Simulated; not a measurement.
# Ti2Fe4, a composed functional: a self-consistent calculation at fixed positions

Program: an electronic-structure code (development build), plane waves with its own PAW datasets. The cell is a known structure type with other elements put in, then strained and with its atoms displaced. It was generated, and needn't be a real material.

## Input

Lengths are in Å, energies in eV and positions fractional. Keys for the starting density, mixing and convergence are left out.

```yaml
crystal:
  lattice:
    - [-0.021683, 3.235893, 3.326029]
    - [3.167309, 0.02965, 3.274696]
    - [3.252908, 3.270158, -0.055948]
  atoms:
    - { symbol: Ti, position: [0.984248, 0.044092, 0.982578] }
    - { symbol: Ti, position: [0.259322, 0.225031, 0.2495] }
    - { symbol: Fe, position: [0.616486, 0.656576, 0.578011] }
    - { symbol: Fe, position: [0.164574, 0.587746, 0.636537] }
    - { symbol: Fe, position: [0.611448, 0.613079, 0.097444] }
    - { symbol: Fe, position: [0.666002, 0.187428, 0.592089] }
kpoints:
  mp_grid: { grid: [5, 5, 5], shift: [0.0, 0.5, 0.0] }
magnetization:
  spin_polarized: false
scf:
  occupations: { method: fermi_dirac }
  lower_state_search: "off"
hamiltonian:
  pseudopotentials: { kind: paw }
  xc: { exchange: r2scan, correlation: pbe }
basis:
  ecutwfc: 500
```

## Result

- Free energy: -22947.1877 eV per cell, -3824.5313 eV per atom (its zero depends on the PAW datasets)
- Energy extrapolated to zero smearing: -22947.0698 eV per cell
- Valence electrons: 88
- k-points at the start of the run: 63
- Spin: not polarised

Electrons near each atom are the smooth valence density's integral over a sphere (radii in Å: Ti 1.40, Fe 1.40). The spheres may overlap, only waves up to 11 Å⁻¹ are summed, and the values aren't ionic charges.

| Atom | Electrons |
|---|---|
| Ti 1 | 11.24 |
| Ti 2 | 11.27 |
| Fe 3 | 16.87 |
| Fe 4 | 16.70 |
| Fe 5 | 16.56 |
| Fe 6 | 17.01 |

Long-wave Fourier components of the smooth valence density, as its integral over the cell times exp(-iG·r), in electrons:

| h k l | d, Å | Re | Im |
|---|---|---|---|
| 0 0 1 | 3.834 | -11.5 | 7.78 |
| 1 0 0 | 3.779 | -11.3 | 9.22 |
| 1 1 1 | 3.748 | -12.2 | -5.84 |
| 0 1 0 | 3.701 | -13.2 | 3.13 |
| 1 1 0 | 3.327 | 7.66 | -4.41 |
| 1 0 1 | 3.238 | 4.08 | 1.81 |
| 0 1 1 | 3.219 | 2.33 | -2.88 |
| 1 0 -1 | 2.352 | 10.4 | -4.50 |
| 0 1 -1 | 2.321 | 11.0 | 3.46 |
| 2 1 1 | 2.319 | 8.97 | -0.66 |
| 1 1 2 | 2.306 | 13.0 | -11.7 |
| 1 2 1 | 2.276 | 12.8 | 12.2 |
| 1 -1 0 | 2.261 | 11.3 | 6.37 |
| 1 1 -1 | 2.018 | 13.8 | -18.3 |

This state isn't known to be the ground state.
